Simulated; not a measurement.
# Co2Ga2, PBE: a self-consistent calculation at fixed positions

Program: an electronic-structure code (development build), plane waves with its own PAW datasets. The cell is disordered. It was generated, and needn't be a real material.

## Input

Lengths are in Å, energies in eV and positions fractional. Keys for the starting density, mixing and convergence are left out.

```yaml
crystal:
  lattice:
    - [4.233807, -0.006887, 0.029643]
    - [-0.346684, 3.748171, 0.423028]
    - [-0.657947, 0.138237, 3.383382]
  atoms:
    - { symbol: Co, position: [0.706792, 0.163376, 0.900547] }
    - { symbol: Co, position: [0.255243, 0.323637, 0.163339] }
    - { symbol: Ga, position: [0.29888, 0.770933, 0.602912] }
    - { symbol: Ga, position: [0.756497, 0.632216, 0.367609] }
kpoints:
  mp_grid: { grid: [4, 5, 5], shift: [0.5, 0.0, 0.0] }
magnetization:
  spin_polarized: false
scf:
  occupations: { method: fermi_dirac }
  lower_state_search: "off"
hamiltonian:
  pseudopotentials: { kind: paw }
  xc: pbe
basis:
  ecutwfc: 420
```

## Result

- Free energy: -17816.7482 eV per cell, -4454.1871 eV per atom (its zero depends on the PAW datasets)
- Energy extrapolated to zero smearing: -17816.6635 eV per cell
- Valence electrons: 60
- k-points at the start of the run: 50
- Spin: not polarised

Electrons near each atom are the smooth valence density's integral over a sphere (radii in Å: Co 1.39, Ga 1.40). The spheres may overlap, only waves up to 11 Å⁻¹ are summed, and the values aren't ionic charges.

| Atom | Electrons |
|---|---|
| Co 1 | 16.77 |
| Co 2 | 16.85 |
| Ga 3 | 12.45 |
| Ga 4 | 12.47 |

Long-wave Fourier components of the smooth valence density, as its integral over the cell times exp(-iG·r), in electrons:

| h k l | d, Å | Re | Im |
|---|---|---|---|
| 1 0 0 | 4.153 | -7.12 | -0.05 |
| 0 1 0 | 3.727 | -4.50 | -6.87 |
| 0 0 1 | 3.351 | 3.54 | -4.94 |
| 1 -1 0 | 2.866 | -3.11 | 3.76 |
| 1 0 -1 | 2.859 | 4.85 | 7.50 |
| 0 1 1 | 2.706 | 1.65 | -11.7 |
| 1 1 0 | 2.690 | -1.11 | 5.25 |
| 1 -1 -1 | 2.487 | 1.78 | 31.9 |
| 1 0 1 | 2.413 | -6.20 | 0.53 |
| 0 1 -1 | 2.322 | 7.95 | -34.1 |
| 1 1 -1 | 2.099 | 1.23 | -5.47 |
| 1 1 1 | 2.097 | -2.21 | 33.3 |
| 2 0 0 | 2.077 | -31.2 | 0.23 |
| 1 -1 1 | 1.961 | -3.20 | -13.9 |

This state isn't known to be the ground state.
